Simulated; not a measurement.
# Mg2Sb2Cl, a composed functional: a self-consistent calculation at fixed positions

Program: an electronic-structure code (development build), plane waves with its own PAW datasets. The cell is a known structure type with other elements put in, at an estimated volume. It was generated, and needn't be a real material.

## Input

Lengths are in Å, energies in eV and positions fractional. Keys for the starting density, mixing and convergence are left out.

```yaml
crystal:
  lattice:
    - [4.568225, 0.0, 0.0]
    - [-2.284112, 3.956199, 0.0]
    - [0.0, 0.0, 7.610468]
  atoms:
    - { symbol: Mg, position: [0.3333, 0.6667, 0.6286] }
    - { symbol: Mg, position: [0.6667, 0.3333, 0.3714] }
    - { symbol: Sb, position: [0.3333, 0.6667, 0.2571] }
    - { symbol: Sb, position: [0.6667, 0.3333, 0.7429] }
    - { symbol: Cl, position: [0.0, 0.0, 0.0] }
kpoints:
  mp_grid: { grid: [5, 5, 3], shift: [0.0, 0.0, 0.0] }
magnetization:
  spin_polarized: false
scf:
  occupations: { method: gaussian, width: 0.0229 }
  lower_state_search: "off"
hamiltonian:
  pseudopotentials: { kind: paw }
  xc: { exchange: r2scan, correlation: pbesol }
basis:
  ecutwfc: 500
```

## Result

- Free energy: -17960.2541 eV per cell, -3592.0508 eV per atom (its zero depends on the PAW datasets)
- Energy extrapolated to zero smearing: -17960.2526 eV per cell
- Valence electrons: 57
- k-points at the start of the run: 24
- Spin: not polarised

Electrons near each atom are the smooth valence density's integral over a sphere (radii in Å: Mg 1.40, Sb 1.40, Cl 1.28). The spheres may overlap, only waves up to 11 Å⁻¹ are summed, and the values aren't ionic charges.

| Atom | Electrons |
|---|---|
| Mg 1 | 8.98 |
| Mg 2 | 8.98 |
| Sb 3 | 13.09 |
| Sb 4 | 13.09 |
| Cl 5 | 6.11 |

Long-wave Fourier components of the smooth valence density, as its integral over the cell times exp(-iG·r), in electrons:

| h k l | d, Å | Re | Im |
|---|---|---|---|
| 0 0 1 | 7.611 | -7.65 | 0.00 |
| 1 0 0 | 3.956 | -13.9 | 0.00 |
| 0 1 0 | 3.956 | -13.9 | 0.00 |
| 1 -1 0 | 3.956 | -13.9 | 0.00 |
| 0 0 2 | 3.805 | -17.1 | 0.00 |
| 1 0 1 | 3.510 | 2.14 | 0.00 |
| 1 0 -1 | 3.510 | 17.9 | 0.00 |
| 0 1 1 | 3.510 | 17.9 | 0.00 |
| 0 1 -1 | 3.510 | 2.14 | 0.00 |
| 1 -1 1 | 3.510 | 17.9 | 0.00 |
| 1 -1 -1 | 3.510 | 2.15 | 0.00 |
| 1 0 2 | 2.743 | 1.13 | 0.00 |
| 1 0 -2 | 2.743 | 21.9 | 0.00 |
| 0 1 2 | 2.743 | 21.9 | 0.00 |

This state isn't known to be the ground state.
